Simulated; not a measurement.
# O3ZrCa, revPBE: a self-consistent calculation at fixed positions

Program: an electronic-structure code (development build), plane waves with its own PAW datasets. The cell is strained, with displaced atoms. It was generated, and needn't be a real material.

## Input

Lengths are in Å, energies in eV and positions fractional. Keys for the starting density, mixing and convergence are left out.

```yaml
crystal:
  lattice:
    - [3.998953, -0.134825, 0.043809]
    - [-0.134825, 4.085102, 0.037972]
    - [0.043809, 0.037972, 4.165823]
  atoms:
    - { symbol: O, position: [0.522232, 0.507565, 0.971506] }
    - { symbol: O, position: [0.006216, 0.474568, 0.52489] }
    - { symbol: O, position: [0.467707, 0.98549, 0.540107] }
    - { symbol: Zr, position: [0.533604, 0.523787, 0.506847] }
    - { symbol: Ca, position: [0.967701, 0.95597, 0.970792] }
kpoints:
  mp_grid: { grid: [5, 5, 4], shift: [0.0, 0.5, 0.0] }
magnetization:
  spin_polarized: false
scf:
  occupations: { method: fermi_dirac }
  lower_state_search: "off"
hamiltonian:
  pseudopotentials: { kind: paw }
  xc: revpbe
basis:
  ecutwfc: 420
```

## Result

- Free energy: -7722.0228 eV per cell, -1544.4046 eV per atom (its zero depends on the PAW datasets)
- Energy extrapolated to zero smearing: -7722.0228 eV per cell
- Valence electrons: 40
- k-points at the start of the run: 51
- Spin: not polarised

Electrons near each atom are the smooth valence density's integral over a sphere (radii in Å: O 0.95, Zr 1.40, Ca 1.40). The spheres may overlap, only waves up to 11 Å⁻¹ are summed, and the values aren't ionic charges.

| Atom | Electrons |
|---|---|
| O 1 | 5.77 |
| O 2 | 5.80 |
| O 3 | 5.77 |
| Zr 4 | 10.96 |
| Ca 5 | 8.31 |

Long-wave Fourier components of the smooth valence density, as the integral over the cell of the density times exp(-iG·r), in electrons:

| h k l | d, Å | Re | Im |
|---|---|---|---|
| 0 0 1 | 4.165 | -6.24 | 4.78 |
| 0 1 0 | 4.078 | -6.35 | 2.96 |
| 1 0 0 | 3.992 | -5.95 | 2.47 |
| 1 -1 0 | 2.953 | 6.84 | -0.79 |
| 0 1 1 | 2.942 | 6.15 | 1.51 |
| 1 0 1 | 2.914 | 6.15 | 1.11 |
| 0 1 -1 | 2.886 | 6.71 | 0.78 |
| 1 0 -1 | 2.850 | 6.23 | 1.97 |
| 1 1 0 | 2.761 | 5.46 | -2.11 |
| 1 -1 1 | 2.412 | 11.3 | -0.56 |
| 1 -1 -1 | 2.406 | 11.0 | -0.92 |
| 1 1 1 | 2.333 | 10.6 | 4.39 |
| 1 1 -1 | 2.272 | 10.1 | 4.09 |
| 0 0 2 | 2.082 | 16.0 | -0.32 |

This state isn't known to be the ground state.
